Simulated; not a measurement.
# Fe2F4, PBE +U: a self-consistent calculation at fixed positions

Program: an electronic-structure code (development build), plane waves with its own PAW datasets. The cell is a known structure type with other elements put in, at an estimated volume. It was generated, and needn't be a real material.

## Input

Lengths are in Å, energies in eV and positions fractional. Keys for the starting density, mixing and convergence are left out.

```yaml
crystal:
  lattice:
    - [4.99635361, 0.0, 0.0]
    - [0.0, 4.99635361, 0.0]
    - [0.0, 0.0, 3.28436142]
  atoms:
    - { symbol: Fe, position: [0.0, 0.0, 0.0], spin: 4.0 }
    - { symbol: Fe, position: [0.5, 0.5, 0.5], spin: -4.0 }
    - { symbol: F, position: [0.304, 0.304, 0.0] }
    - { symbol: F, position: [0.696, 0.696, 0.0] }
    - { symbol: F, position: [0.804, 0.196, 0.5] }
    - { symbol: F, position: [0.196, 0.804, 0.5] }
kpoints:
  mp_grid: { grid: [4, 4, 6], shift: [0.5, 0.5, 0.0] }
magnetization:
  spin_polarized: true
scf:
  occupations: { method: fermi_dirac, width: 0.0247 }
hamiltonian:
  pseudopotentials: { kind: paw }
  xc: pbe
  hubbard:
    projectors: all-electron-ortho-atomic
    sites: [{ species: Fe, l: d, u_eff: 5.26 }]
basis:
  ecutwfc: 420
```

## Result

- Free energy: -12193.3484 eV per cell, -2032.2247 eV per atom (its zero depends on the PAW datasets)
- Energy extrapolated to zero smearing: -12193.3484 eV per cell
- Valence electrons: 60
- k-points at the start of the run: 24
- Spin: collinear
- Total spin moment of the cell: about 0.0 μB

Electrons near each atom are the smooth valence density's integral over a sphere (radii in Å: Fe 1.40, F 0.96). The spheres may overlap, only waves up to 11 Å⁻¹ are summed, and the values aren't ionic charges. The spin moments are the program's own, from other spheres that don't overlap.

| Atom | Electrons | Spin moment, μB |
|---|---|---|
| Fe 1 | 14.99 | 3.54 |
| Fe 2 | 14.99 | -3.54 |
| F 3 | 6.71 | -0.01 |
| F 4 | 6.71 | -0.01 |
| F 5 | 6.71 | 0.01 |
| F 6 | 6.71 | 0.01 |

Long-wave Fourier components of the smooth valence density, as its integral over the cell times exp(-iG·r), in electrons:

| h k l | d, Å | Re | Im |
|---|---|---|---|
| 1 1 0 | 3.533 | 26.9 | 0.00 |
| 1 -1 0 | 3.533 | 26.9 | 0.00 |
| 0 1 1 | 2.744 | 14.4 | 0.00 |
| 0 1 -1 | 2.744 | 14.4 | 0.00 |
| 1 0 1 | 2.744 | 14.4 | 0.00 |
| 1 0 -1 | 2.744 | 14.4 | 0.00 |
| 0 2 0 | 2.498 | 5.08 | 0.00 |
| 2 0 0 | 2.498 | 5.08 | 0.00 |
| 1 1 1 | 2.405 | -16.8 | 0.00 |
| 1 1 -1 | 2.405 | -16.8 | 0.00 |
| 1 -1 1 | 2.405 | 16.8 | 0.00 |
| 1 -1 -1 | 2.405 | 16.8 | 0.00 |
| 1 2 0 | 2.234 | 10.8 | 0.00 |
| 1 -2 0 | 2.234 | -10.8 | 0.00 |

This state isn't known to be the ground state.
